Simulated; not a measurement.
# Ga8Hf4, r2SCAN: a self-consistent calculation at fixed positions

Program: an electronic-structure code (development build), plane waves with its own PAW datasets. The cell is strained, with displaced atoms. It was generated, and needn't be a real material.

## Input

Lengths are in Å, energies in eV and positions fractional. Keys for the starting density, mixing and convergence are left out.

```yaml
crystal:
  lattice:
    - [0.067173, 3.927256, 0.047901]
    - [3.942274, 0.067173, 0.0143]
    - [1.959757, 1.846585, -12.488337]
  atoms:
    - { symbol: Ga, position: [0.286645, 0.25421, 0.487553] }
    - { symbol: Ga, position: [0.955215, 0.513469, 0.99821] }
    - { symbol: Ga, position: [0.531792, 0.00118, 0.006941] }
    - { symbol: Ga, position: [0.789586, 0.800483, 0.492056] }
    - { symbol: Ga, position: [0.478588, 0.388199, 0.166711] }
    - { symbol: Ga, position: [0.168952, 0.715376, 0.676453] }
    - { symbol: Ga, position: [0.365853, 0.819924, 0.323419] }
    - { symbol: Ga, position: [0.52911, 0.578553, 0.822481] }
    - { symbol: Hf, position: [0.091758, 0.056818, 0.851586] }
    - { symbol: Hf, position: [0.787754, 0.364595, 0.350038] }
    - { symbol: Hf, position: [0.689153, 0.200782, 0.668734] }
    - { symbol: Hf, position: [0.920704, 0.863963, 0.138823] }
kpoints:
  mp_grid: { grid: [5, 5, 2], shift: [0.5, 0.5, 0.5] }
magnetization:
  spin_polarized: false
scf:
  occupations: { method: cold, width: 0.0644 }
  lower_state_search: "off"
hamiltonian:
  pseudopotentials: { kind: paw }
  xc: r2scan
basis:
  ecutwfc: 500
```

## Result

- Free energy: -93256.5361 eV per cell, -7771.3780 eV per atom (its zero depends on the PAW datasets)
- Energy extrapolated to zero smearing: -93256.5358 eV per cell
- Valence electrons: 208
- k-points at the start of the run: 25
- Spin: not polarised

Electrons near each atom are the smooth valence density's integral over a sphere (radii in Å: Ga 1.40, Hf 1.40). The spheres may overlap, only waves up to 11 Å⁻¹ are summed, and the values aren't ionic charges.

| Atom | Electrons |
|---|---|
| Ga 1 | 12.36 |
| Ga 2 | 12.59 |
| Ga 3 | 12.55 |
| Ga 4 | 12.29 |
| Ga 5 | 12.41 |
| Ga 6 | 12.38 |
| Ga 7 | 12.35 |
| Ga 8 | 12.49 |
| Hf 9 | 24.28 |
| Hf 10 | 24.32 |
| Hf 11 | 24.10 |
| Hf 12 | 24.37 |

Long-wave Fourier components of the smooth valence density, as its integral over the cell times exp(-iG·r), in electrons:

| h k l | d, Å | Re | Im |
|---|---|---|---|
| 0 0 1 | 12.517 | 4.77 | 0.92 |
| 0 0 2 | 6.258 | -10.8 | 3.01 |
| 0 0 3 | 4.172 | 3.15 | -17.9 |
| 0 1 0 | 3.897 | 13.1 | -8.21 |
| 1 0 0 | 3.892 | 9.60 | 25.6 |
| 0 1 1 | 3.889 | 23.5 | 28.6 |
| 1 0 1 | 3.863 | 27.0 | -7.86 |
| 1 0 -1 | 3.585 | -0.66 | -8.78 |
| 0 1 -1 | 3.572 | 2.08 | 2.05 |
| 0 1 2 | 3.554 | 15.0 | -5.46 |
| 1 0 2 | 3.519 | 20.3 | 2.11 |
| 0 0 4 | 3.129 | -29.9 | 4.16 |
| 1 0 -2 | 3.126 | -6.15 | -1.05 |
| 0 1 -2 | 3.106 | -5.91 | 10.2 |

This state isn't known to be the ground state.
